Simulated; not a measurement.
# Cu2Si2Ce2, PBE +U: a self-consistent calculation at fixed positions

Program: an electronic-structure code (development build), plane waves with its own PAW datasets. The cell is strained, with displaced atoms. It was generated, and needn't be a real material.

## Input

Lengths are in Å, energies in eV and positions fractional. Keys for the starting density, mixing and convergence are left out.

```yaml
crystal:
  lattice:
    - [4.126728, -0.046614, -0.040216]
    - [-2.103733, 3.604967, -0.109435]
    - [-0.07582, -0.282009, 7.981281]
  atoms:
    - { symbol: Cu, position: [0.361038, 0.696189, 0.754823], spin: 1.0 }
    - { symbol: Cu, position: [0.701261, 0.396362, 0.270047], spin: 1.0 }
    - { symbol: Si, position: [0.267022, 0.714501, 0.259201] }
    - { symbol: Si, position: [0.662807, 0.354954, 0.759192] }
    - { symbol: Ce, position: [0.035518, 0.007862, 0.015691], spin: 1.0 }
    - { symbol: Ce, position: [0.052146, 0.055391, 0.486867], spin: 1.0 }
kpoints:
  mp_grid: { grid: [5, 5, 3], shift: [0.5, 0.5, 0.0] }
magnetization:
  spin_polarized: true
scf:
  occupations: { method: fermi_dirac }
hamiltonian:
  pseudopotentials: { kind: paw }
  xc: pbe
  hubbard:
    projectors: all-electron-ortho-atomic
    sites:
      - { species: Ce, l: f, u_eff: 5.74 }
      - { species: Cu, l: d, u_eff: 5.72 }
basis:
  ecutwfc: 420
```

## Result

- Free energy: -27672.0250 eV per cell, -4612.0042 eV per atom (its zero depends on the PAW datasets)
- Energy extrapolated to zero smearing: -27671.9816 eV per cell
- Valence electrons: 70
- k-points at the start of the run: 38
- Spin: collinear
- Total spin moment of the cell: about 2.1 μB

Electrons near each atom are the smooth valence density's integral over a sphere (radii in Å: Cu 1.40, Si 1.40, Ce 1.40). The spheres may overlap, only waves up to 11 Å⁻¹ are summed, and the values aren't ionic charges. The spin moments are the program's own, from other spheres that don't overlap.

| Atom | Electrons | Spin moment, μB |
|---|---|---|
| Cu 1 | 18.80 | 0.00 |
| Cu 2 | 19.06 | 0.00 |
| Si 3 | 3.93 | -0.01 |
| Si 4 | 3.45 | -0.01 |
| Ce 5 | 9.38 | 0.96 |
| Ce 6 | 9.40 | 0.95 |

Long-wave Fourier components of the smooth valence density, as its integral over the cell times exp(-iG·r), in electrons:

| h k l | d, Å | Re | Im |
|---|---|---|---|
| 0 0 1 | 7.965 | -1.76 | -1.71 |
| 0 0 2 | 3.982 | -22.7 | 5.31 |
| 1 -1 0 | 3.610 | -3.70 | -3.30 |
| 0 1 0 | 3.574 | -7.58 | 3.33 |
| 1 0 0 | 3.537 | -4.48 | -0.57 |
| 0 1 -1 | 3.352 | 22.7 | -2.43 |
| 1 -1 1 | 3.311 | -25.3 | -1.64 |
| 1 0 -1 | 3.298 | -22.7 | 5.32 |
| 1 -1 -1 | 3.266 | 25.9 | 3.78 |
| 0 1 1 | 3.177 | -19.4 | 8.36 |
| 1 0 1 | 3.171 | 23.3 | -8.09 |
| 0 1 -2 | 2.760 | 22.1 | -3.37 |
| 1 0 -2 | 2.717 | 23.2 | -2.29 |
| 1 -1 2 | 2.699 | 22.3 | -1.13 |

This state isn't known to be the ground state. An open f shell has many self-consistent states, and a run often ends in a higher one.
